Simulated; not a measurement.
# Ho2I2O6, PBE +U: a self-consistent calculation at fixed positions

Program: an electronic-structure code (development build), plane waves with its own PAW datasets. The cell is a known structure type with other elements put in, at an estimated volume. It was generated, and needn't be a real material.

## Input

Lengths are in Å, energies in eV and positions fractional. Keys for the starting density, mixing and convergence are left out.

```yaml
crystal:
  lattice:
    - [5.93601124, 0.0, 0.0]
    - [2.96800562, -3.28803409, -4.18101713]
    - [2.96800562, 3.28803409, -4.18101713]
  atoms:
    - { symbol: Ho, position: [0.0, 0.0, 0.0], spin: 4.0 }
    - { symbol: Ho, position: [0.5, 0.5, 0.5], spin: 4.0 }
    - { symbol: I, position: [0.25, 0.25, 0.25] }
    - { symbol: I, position: [0.75, 0.75, 0.75] }
    - { symbol: O, position: [0.25, 0.75, 0.75] }
    - { symbol: O, position: [0.75, 0.25, 0.25] }
    - { symbol: O, position: [0.25, 0.75, 0.25] }
    - { symbol: O, position: [0.75, 0.25, 0.75] }
    - { symbol: O, position: [0.25, 0.25, 0.75] }
    - { symbol: O, position: [0.75, 0.75, 0.25] }
kpoints:
  mp_grid: { grid: [4, 4, 4], shift: [0.0, 0.0, 0.0] }
magnetization:
  spin_polarized: true
scf:
  occupations: { method: cold, width: 0.0272 }
hamiltonian:
  pseudopotentials: { kind: paw }
  xc: pbe
  hubbard:
    projectors: all-electron-ortho-atomic
    sites: [{ species: Ho, l: f, u_eff: 6.28 }]
basis:
  ecutwfc: 420
```

## Result

- Free energy: -41062.4752 eV per cell, -4106.2475 eV per atom (its zero depends on the PAW datasets)
- Energy extrapolated to zero smearing: -41062.4750 eV per cell
- Valence electrons: 112
- k-points at the start of the run: 36 (the crystal's symmetry wasn't imposed)
- Spin: collinear
- Total spin moment of the cell: about 10.4 μB

Electrons near each atom are the smooth valence density's integral over a sphere (radii in Å: Ho 1.40, I 1.40, O 0.95). The spheres may overlap, only waves up to 11 Å⁻¹ are summed, and the values aren't ionic charges. The spin moments are the program's own, from other spheres that don't overlap.

| Atom | Electrons | Spin moment, μB |
|---|---|---|
| Ho 1 | 19.22 | 3.99 |
| Ho 2 | 19.22 | 3.99 |
| I 3 | 14.65 | 0.28 |
| I 4 | 14.65 | 0.28 |
| O 5 | 5.58 | 0.32 |
| O 6 | 5.58 | 0.32 |
| O 7 | 5.50 | 0.19 |
| O 8 | 5.50 | 0.19 |
| O 9 | 5.50 | 0.19 |
| O 10 | 5.50 | 0.19 |

Long-wave Fourier components of the smooth valence density, as its integral over the cell times exp(-iG·r), in electrons:

| h k l | d, Å | Re | Im |
|---|---|---|---|
| 1 0 1 | 4.406 | 18.0 | 0.00 |
| 1 1 0 | 4.406 | 18.0 | 0.00 |
| 0 1 1 | 4.181 | 17.7 | 0.00 |
| 0 1 -1 | 3.288 | 40.3 | 0.00 |
| 1 0 -1 | 3.033 | 38.2 | 0.00 |
| 1 1 2 | 3.033 | 38.2 | 0.00 |
| 1 2 1 | 3.033 | 38.2 | 0.00 |
| 1 -1 0 | 3.033 | 38.2 | 0.00 |
| 2 1 1 | 2.968 | 37.8 | 0.00 |
| 0 0 2 | 2.585 | -17.2 | 0.00 |
| 0 2 0 | 2.585 | -17.2 | 0.00 |
| 2 0 0 | 2.420 | -16.0 | 0.00 |
| 2 2 2 | 2.420 | -16.0 | 0.00 |
| 2 0 2 | 2.203 | 55.6 | 0.00 |

This state isn't known to be the ground state. An open f shell has many self-consistent states, and a run often ends in a higher one.
